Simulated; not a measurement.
# Ce4Ni2InGe4, PBE: a self-consistent calculation at fixed positions

Program: an electronic-structure code (development build), plane waves with its own PAW datasets. The cell is a known structure type with other elements put in, at an estimated volume. It was generated, and needn't be a real material.

## Input

Lengths are in Å, energies in eV and positions fractional. Keys for the starting density, mixing and convergence are left out.

```yaml
crystal:
  lattice:
    - [0.0, 4.327158, 0.0]
    - [7.951119, -2.163579, 0.0]
    - [2.18241, 0.0, -6.908723]
  atoms:
    - { symbol: Ce, position: [0.34577, 0.69154, 0.94263] }
    - { symbol: Ce, position: [0.65423, 0.30846, 0.05737] }
    - { symbol: Ce, position: [0.5891, 0.1782, 0.62048] }
    - { symbol: Ce, position: [0.4109, 0.8218, 0.37952] }
    - { symbol: Ni, position: [0.21787, 0.43574, 0.3752] }
    - { symbol: Ni, position: [0.78213, 0.56426, 0.6248] }
    - { symbol: In, position: [0.0, 0.0, 0.0] }
    - { symbol: Ge, position: [0.06687, 0.13374, 0.34539] }
    - { symbol: Ge, position: [0.93313, 0.86626, 0.65461] }
    - { symbol: Ge, position: [0.21158, 0.42316, 0.71979] }
    - { symbol: Ge, position: [0.78842, 0.57684, 0.28021] }
kpoints:
  mp_grid: { grid: [4, 3, 3], shift: [0.0, 0.0, 0.0] }
magnetization:
  spin_polarized: false
scf:
  occupations: { method: gaussian, width: 0.0226 }
  lower_state_search: "off"
hamiltonian:
  pseudopotentials: { kind: paw }
  xc: pbe
basis:
  ecutwfc: 420
```

## Result

- Free energy: -60766.9562 eV per cell, -5524.2687 eV per atom (its zero depends on the PAW datasets)
- Energy extrapolated to zero smearing: -60766.9528 eV per cell
- Valence electrons: 153
- k-points at the start of the run: 19
- Spin: not polarised

Electrons near each atom are the smooth valence density's integral over a sphere (radii in Å: Ce 1.40, Ni 1.38, In 1.40, Ge 1.40). The spheres may overlap, only waves up to 11 Å⁻¹ are summed, and the values aren't ionic charges.

| Atom | Electrons |
|---|---|
| Ce 1 | 9.35 |
| Ce 2 | 9.35 |
| Ce 3 | 9.37 |
| Ce 4 | 9.37 |
| Ni 5 | 17.75 |
| Ni 6 | 17.75 |
| In 7 | 11.49 |
| Ge 8 | 13.10 |
| Ge 9 | 13.10 |
| Ge 10 | 13.12 |
| Ge 11 | 13.12 |

Long-wave Fourier components of the smooth valence density, as its integral over the cell times exp(-iG·r), in electrons:

| h k l | d, Å | Re | Im |
|---|---|---|---|
| 0 1 0 | 7.582 | -24.0 | 0.00 |
| 0 0 1 | 6.909 | -27.9 | 0.00 |
| 0 1 1 | 6.103 | 7.60 | 0.00 |
| 0 1 -1 | 4.479 | 23.9 | 0.00 |
| 1 0 0 | 4.161 | 22.0 | 0.00 |
| 1 -1 0 | 4.161 | 22.0 | 0.00 |
| 0 2 1 | 3.848 | -20.2 | 0.00 |
| 0 2 0 | 3.791 | 22.5 | 0.00 |
| 1 0 1 | 3.702 | -14.5 | 0.00 |
| 1 -1 -1 | 3.702 | -14.5 | 0.00 |
| 0 1 2 | 3.576 | 23.0 | 0.00 |
| 0 0 2 | 3.454 | -9.42 | 0.00 |
| 1 0 -1 | 3.441 | 1.63 | 0.00 |
| 1 -1 1 | 3.441 | 1.63 | 0.00 |

This state isn't known to be the ground state.
